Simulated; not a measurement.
# Mg2Dy4Si4, PBE: a self-consistent calculation at fixed positions

Program: an electronic-structure code (development build), plane waves with its own PAW datasets. The cell is strained, with displaced atoms. It was generated, and needn't be a real material.

## Input

Lengths are in Å, energies in eV and positions fractional. Keys for the starting density, mixing and convergence are left out.

```yaml
crystal:
  lattice:
    - [7.128579, -0.027876, -0.029171]
    - [-0.027876, 7.147996, -0.001734]
    - [-0.017125, -0.001018, 4.187089]
  atoms:
    - { symbol: Mg, position: [0.991919, 0.981534, 0.012482], spin: 0.0 }
    - { symbol: Mg, position: [0.496131, 0.494084, 0.011235], spin: 0.0 }
    - { symbol: Dy, position: [0.208769, 0.68135, 0.505841], spin: 5.0 }
    - { symbol: Dy, position: [0.31827, 0.175484, 0.496279], spin: 5.0 }
    - { symbol: Dy, position: [0.83207, 0.295492, 0.505342], spin: 5.0 }
    - { symbol: Dy, position: [0.673691, 0.810872, 0.527286], spin: 5.0 }
    - { symbol: Si, position: [0.34025, 0.877008, 0.007845], spin: 0.0 }
    - { symbol: Si, position: [0.109295, 0.399074, 0.034817], spin: 0.0 }
    - { symbol: Si, position: [0.643951, 0.121915, 0.98088], spin: 0.0 }
    - { symbol: Si, position: [0.913577, 0.616964, 1.0e-06], spin: 0.0 }
kpoints:
  mp_grid: { grid: [3, 3, 4], shift: [0.0, 0.5, 0.0] }
magnetization:
  spin_polarized: true
scf:
  occupations: { method: fermi_dirac }
hamiltonian:
  pseudopotentials: { kind: paw }
  xc: pbe
basis:
  ecutwfc: 420
```

## Result

- Free energy: -48817.3115 eV per cell, -4881.7312 eV per atom (its zero depends on the PAW datasets)
- Energy extrapolated to zero smearing: -48816.9616 eV per cell
- Valence electrons: 116
- k-points at the start of the run: 19
- Spin: collinear
- Total spin moment of the cell: about 19.2 μB

Electrons near each atom are the smooth valence density's integral over a sphere (radii in Å: Mg 1.40, Dy 1.40, Si 1.40). The spheres may overlap, only waves up to 11 Å⁻¹ are summed, and the values aren't ionic charges. The spin moments are the program's own, from other spheres that don't overlap.

| Atom | Electrons | Spin moment, μB |
|---|---|---|
| Mg 1 | 9.10 | 0.00 |
| Mg 2 | 8.97 | 0.00 |
| Dy 3 | 17.96 | 4.74 |
| Dy 4 | 17.81 | 4.73 |
| Dy 5 | 17.88 | 4.72 |
| Dy 6 | 17.80 | 4.72 |
| Si 7 | 3.44 | -0.02 |
| Si 8 | 3.63 | -0.01 |
| Si 9 | 3.38 | -0.01 |
| Si 10 | 3.59 | -0.01 |

Long-wave Fourier components of the smooth valence density, as its integral over the cell times exp(-iG·r), in electrons:

| h k l | d, Å | Re | Im |
|---|---|---|---|
| 0 1 0 | 7.148 | 1.84 | 0.72 |
| 1 0 0 | 7.128 | -0.75 | -2.49 |
| 1 -1 0 | 5.067 | -0.84 | 5.32 |
| 1 1 0 | 5.028 | 3.98 | -0.91 |
| 0 0 1 | 4.187 | -36.3 | 1.81 |
| 1 0 -1 | 3.623 | 5.42 | 2.87 |
| 0 1 -1 | 3.614 | 0.62 | 0.43 |
| 0 1 1 | 3.612 | -4.47 | 1.94 |
| 1 0 1 | 3.597 | -0.31 | 0.75 |
| 0 2 0 | 3.574 | -23.6 | -2.36 |
| 2 0 0 | 3.564 | -21.5 | 5.10 |
| 1 -1 -1 | 3.236 | 22.3 | -4.78 |
| 1 1 -1 | 3.227 | 19.0 | 6.88 |
| 1 -1 1 | 3.219 | 18.5 | -6.28 |

This state isn't known to be the ground state. An open f shell has many self-consistent states, and a run often ends in a higher one.
